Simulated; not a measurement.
# Na4Sc2Se6, r2SCAN: a self-consistent calculation at fixed positions

Program: an electronic-structure code (development build), plane waves with its own PAW datasets. The cell is a known structure type with other elements put in, then strained and with its atoms displaced. It was generated, and needn't be a real material.

## Input

Lengths are in Å, energies in eV and positions fractional. Keys for the starting density, mixing and convergence are left out.

```yaml
crystal:
  lattice:
    - [6.820212, 0.03805, -0.207554]
    - [3.377111, -5.954075, -0.177017]
    - [2.510361, -0.070927, -7.070505]
  atoms:
    - { symbol: Na, position: [0.001049, 0.001209, 0.002053] }
    - { symbol: Na, position: [0.160076, 0.669123, 0.48896] }
    - { symbol: Na, position: [0.836775, 0.314744, 0.497069] }
    - { symbol: Sc, position: [0.655128, 0.676409, 0.003363] }
    - { symbol: Sc, position: [0.338692, 0.328671, 0.009751] }
    - { symbol: Na, position: [0.497628, 0.01219, 0.50099] }
    - { symbol: Se, position: [0.942987, 0.624245, 0.219209] }
    - { symbol: Se, position: [0.427153, 0.646902, 0.778116] }
    - { symbol: Se, position: [0.074317, 0.359988, 0.765019] }
    - { symbol: Se, position: [0.548096, 0.369635, 0.240181] }
    - { symbol: Se, position: [0.292048, 0.995063, 0.211595] }
    - { symbol: Se, position: [0.713574, 0.002009, 0.783395] }
kpoints:
  mp_grid: { grid: [3, 3, 3], shift: [0.0, 0.0, 0.5] }
magnetization:
  spin_polarized: false
scf:
  occupations: { method: fermi_dirac }
  lower_state_search: "off"
hamiltonian:
  pseudopotentials: { kind: paw }
  xc: r2scan
basis:
  ecutwfc: 500
```

## Result

- Free energy: -43121.3695 eV per cell, -3593.4475 eV per atom (its zero depends on the PAW datasets)
- Energy extrapolated to zero smearing: -43121.2679 eV per cell
- Valence electrons: 154
- k-points at the start of the run: 14
- Spin: not polarised

Electrons near each atom are the smooth valence density's integral over a sphere (radii in Å: Na 1.40, Sc 1.40, Se 1.40). The spheres may overlap, only waves up to 11 Å⁻¹ are summed, and the values aren't ionic charges.

| Atom | Electrons |
|---|---|
| Na 1 | 8.30 |
| Na 2 | 8.31 |
| Na 3 | 8.26 |
| Sc 4 | 9.50 |
| Sc 5 | 9.55 |
| Na 6 | 8.23 |
| Se 7 | 15.08 |
| Se 8 | 15.04 |
| Se 9 | 15.00 |
| Se 10 | 15.09 |
| Se 11 | 15.15 |
| Se 12 | 15.09 |

Long-wave Fourier components of the smooth valence density, as its integral over the cell times exp(-iG·r), in electrons:

| h k l | d, Å | Re | Im |
|---|---|---|---|
| 0 0 1 | 6.989 | 17.0 | -1.46 |
| 0 1 0 | 5.971 | -8.60 | -0.65 |
| 1 0 0 | 5.656 | -8.63 | -3.66 |
| 1 1 0 | 5.568 | -7.62 | 1.69 |
| 1 1 1 | 5.287 | -4.91 | -1.65 |
| 1 0 1 | 5.273 | -8.67 | -0.19 |
| 0 1 1 | 4.597 | 0.50 | 5.93 |
| 0 1 -1 | 4.486 | 0.82 | 0.48 |
| 1 0 -1 | 3.849 | 3.22 | -1.72 |
| 1 1 -1 | 3.788 | -0.83 | -1.47 |
| 1 1 2 | 3.530 | 0.88 | 5.51 |
| 1 0 2 | 3.500 | 0.43 | -0.75 |
| 0 0 2 | 3.495 | -25.5 | -0.51 |
| 1 -1 0 | 3.403 | -6.66 | 2.33 |

This state isn't known to be the ground state.
